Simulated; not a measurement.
# NW, a composed functional: a self-consistent calculation at fixed positions

Program: an electronic-structure code (development build), plane waves with its own PAW datasets. The cell is a known structure type with other elements put in, at an estimated volume. It was generated, and needn't be a real material.

## Input

Lengths are in Å, energies in eV and positions fractional. Keys for the starting density, mixing and convergence are left out.

```yaml
crystal:
  lattice:
    - [0.0, 2.15260347, 2.15260347]
    - [2.15260347, 0.0, 2.15260347]
    - [2.15260347, 2.15260347, 0.0]
  atoms:
    - { symbol: "N", position: [0.0, 0.0, 0.0] }
    - { symbol: W, position: [0.5, 0.5, 0.5], spin: 1.0 }
kpoints:
  mp_grid: { grid: [7, 7, 7], shift: [0, 0, 0] }
magnetization:
  spin_polarized: true
scf:
  occupations: { method: fermi_dirac }
hamiltonian:
  pseudopotentials: { kind: paw }
  xc:
    exchange: pbe
    correlation: pbe
    exx: { coeff: 0.472, omega: 0.103 }
basis:
  ecutwfc: 420
```

## Result

- Free energy: -10769.2753 eV per cell, -5384.6376 eV per atom (its zero depends on the PAW datasets)
- Energy extrapolated to zero smearing: -10769.2684 eV per cell
- Valence electrons: 19
- k-points at the start of the run: 20
- Spin: collinear, with every site's spin moment under 0.01 μB

Electrons near each atom are the smooth valence density's integral over a sphere (radii in Å: N 1.02, W 1.40). The spheres may overlap, only waves up to 11 Å⁻¹ are summed, and the values aren't ionic charges.

| Atom | Electrons |
|---|---|
| N 1 | 5.25 |
| W 2 | 12.86 |

Long-wave Fourier components of the smooth valence density, as its integral over the cell times exp(-iG·r), in electrons:

| h k l | d, Å | Re | Im |
|---|---|---|---|
| 0 1 0 | 2.486 | -2.85 | 0.00 |
| 1 0 0 | 2.486 | -2.85 | 0.00 |
| 1 1 1 | 2.486 | -2.85 | 0.00 |
| 0 0 1 | 2.486 | -2.85 | 0.00 |
| 0 1 1 | 2.153 | 6.78 | 0.00 |
| 1 0 1 | 2.153 | 6.78 | 0.00 |
| 1 1 0 | 2.153 | 6.78 | 0.00 |
| 0 1 -1 | 1.522 | 2.98 | 0.00 |
| 1 0 -1 | 1.522 | 2.98 | 0.00 |
| 1 2 1 | 1.522 | 2.98 | 0.00 |
| 1 -1 0 | 1.522 | 2.98 | 0.00 |
| 2 1 1 | 1.522 | 2.98 | 0.00 |
| 1 1 2 | 1.522 | 2.98 | 0.00 |
| 0 2 1 | 1.298 | -0.35 | 0.00 |

This state isn't known to be the ground state.
